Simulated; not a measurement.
# Co4Ge4In3Y, a composed functional: a self-consistent calculation at fixed positions

Program: an electronic-structure code (development build), plane waves with its own PAW datasets. The cell is a stack of two films. It was generated, and needn't be a real material.

## Input

Lengths are in Å, energies in eV and positions fractional. Keys for the starting density, mixing and convergence are left out.

```yaml
crystal:
  lattice:
    - [4.535732, 0.042282, 0.115316]
    - [-0.042282, -4.535873, 0.079273]
    - [0.249464, -0.17149, 9.653673]
  atoms:
    - { symbol: Co, position: [0.228373, 0.916252, 0.087042] }
    - { symbol: Co, position: [0.386928, 0.147564, 0.309765] }
    - { symbol: Co, position: [0.70177, 0.628859, 0.378027] }
    - { symbol: Co, position: [0.877039, 0.349611, 0.154389] }
    - { symbol: Ge, position: [0.897837, 0.138791, 0.386988] }
    - { symbol: Ge, position: [0.680524, 0.804666, 0.159641] }
    - { symbol: Ge, position: [0.359608, 0.337543, 0.093725] }
    - { symbol: Ge, position: [0.239194, 0.671882, 0.275271] }
    - { symbol: In, position: [0.882014, 0.871506, 0.839949] }
    - { symbol: In, position: [0.424229, 0.455402, 0.832817] }
    - { symbol: In, position: [0.042578, 0.443116, 0.615408] }
    - { symbol: "Y", position: [0.40078, 0.926371, 0.631783] }
kpoints:
  mp_grid: { grid: [4, 4, 2], shift: [0.0, 0.5, 0.0] }
magnetization:
  spin_polarized: false
scf:
  occupations: { method: fermi_dirac, width: 0.0555 }
  lower_state_search: "off"
hamiltonian:
  pseudopotentials: { kind: paw }
  xc:
    exchange: { pbe: { weight: 1.0, kappa: 0.574, mu: 0.2662 } }
    correlation: pbe
basis:
  ecutwfc: 420
```

## Result

- Free energy: -58542.8220 eV per cell, -4878.5685 eV per atom (its zero depends on the PAW datasets)
- Energy extrapolated to zero smearing: -58542.7870 eV per cell
- Valence electrons: 174
- k-points at the start of the run: 16
- Spin: not polarised

Electrons near each atom are the smooth valence density's integral over a sphere (radii in Å: Co 1.39, Ge 1.40, In 1.40, Y 1.40). The spheres may overlap, only waves up to 11 Å⁻¹ are summed, and the values aren't ionic charges.

| Atom | Electrons |
|---|---|
| Co 1 | 17.58 |
| Co 2 | 17.21 |
| Co 3 | 17.00 |
| Co 4 | 17.13 |
| Ge 5 | 13.24 |
| Ge 6 | 13.65 |
| Ge 7 | 14.00 |
| Ge 8 | 13.80 |
| In 9 | 11.54 |
| In 10 | 11.69 |
| In 11 | 11.69 |
| Y 12 | 9.08 |

Long-wave Fourier components of the smooth valence density, as its integral over the cell times exp(-iG·r), in electrons:

| h k l | d, Å | Re | Im |
|---|---|---|---|
| 0 0 1 | 9.640 | 8.18 | -53.1 |
| 0 0 2 | 4.820 | -27.8 | -8.33 |
| 0 1 0 | 4.533 | -2.54 | 1.06 |
| 1 0 0 | 4.531 | -3.34 | -7.89 |
| 1 0 1 | 4.184 | -2.44 | -6.73 |
| 0 1 1 | 4.160 | -1.55 | -2.02 |
| 0 1 -1 | 4.046 | 8.93 | 5.27 |
| 1 0 -1 | 4.021 | -6.01 | -17.4 |
| 1 0 2 | 3.390 | -12.1 | -6.42 |
| 0 1 2 | 3.363 | -0.38 | -3.21 |
| 0 1 -2 | 3.244 | 8.58 | -4.93 |
| 1 -1 0 | 3.237 | 7.10 | -4.10 |
| 1 0 -2 | 3.219 | 25.4 | 7.71 |
| 0 0 3 | 3.213 | -2.02 | -20.1 |

This state isn't known to be the ground state.
